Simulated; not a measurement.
# MgPbLi2, r2SCAN: a self-consistent calculation at fixed positions

Program: an electronic-structure code (development build), plane waves with its own PAW datasets. The cell is strained, with displaced atoms. It was generated, and needn't be a real material.

## Input

Lengths are in Å, energies in eV and positions fractional. Keys for the starting density, mixing and convergence are left out.

```yaml
crystal:
  lattice:
    - [-0.018745, 3.44459, 3.45199]
    - [3.439747, -0.001524, 3.434769]
    - [3.439062, 3.426685, -0.00084]
  atoms:
    - { symbol: Mg, position: [0.973947, 0.00481, 0.936455] }
    - { symbol: Pb, position: [0.505353, 0.477147, 0.548875] }
    - { symbol: Li, position: [0.320737, 0.211652, 0.255723] }
    - { symbol: Li, position: [0.836482, 0.745729, 0.66188] }
kpoints:
  mp_grid: { grid: [5, 5, 5], shift: [0.0, 0.5, 0.5] }
magnetization:
  spin_polarized: false
scf:
  occupations: { method: gaussian, width: 0.0503 }
  lower_state_search: "off"
hamiltonian:
  pseudopotentials: { kind: paw }
  xc: r2scan
basis:
  ecutwfc: 500
```

## Result

- Free energy: -14258.3050 eV per cell, -3564.5763 eV per atom (its zero depends on the PAW datasets)
- Energy extrapolated to zero smearing: -14258.3040 eV per cell
- Valence electrons: 30
- k-points at the start of the run: 63
- Spin: not polarised

Electrons near each atom are the smooth valence density's integral over a sphere (radii in Å: Mg 1.40, Pb 1.40, Li 1.40). The spheres may overlap, only waves up to 11 Å⁻¹ are summed, and the values aren't ionic charges.

| Atom | Electrons |
|---|---|
| Mg 1 | 8.82 |
| Pb 2 | 12.16 |
| Li 3 | 2.70 |
| Li 4 | 2.71 |

Long-wave Fourier components of the smooth valence density, as the integral over the cell of the density times exp(-iG·r), in electrons:

| h k l | d, Å | Re | Im |
|---|---|---|---|
| 1 0 0 | 3.996 | -1.70 | 1.53 |
| 0 1 0 | 3.970 | -1.21 | -1.56 |
| 0 0 1 | 3.969 | -3.15 | 5.66 |
| 1 1 1 | 3.967 | -2.06 | 5.86 |
| 0 1 1 | 3.449 | 11.8 | -0.19 |
| 1 1 0 | 3.444 | 12.3 | 3.34 |
| 1 0 1 | 3.436 | 10.6 | 2.05 |
| 1 0 -1 | 2.443 | 14.0 | -2.04 |
| 1 -1 0 | 2.441 | 14.5 | -1.68 |
| 2 1 1 | 2.438 | 13.1 | 1.02 |
| 1 2 1 | 2.430 | 14.5 | 2.90 |
| 1 1 2 | 2.427 | 11.7 | 2.86 |
| 0 1 -1 | 2.427 | 13.9 | -0.57 |
| 1 -1 -1 | 2.086 | 0.84 | -1.21 |

This state isn't known to be the ground state.
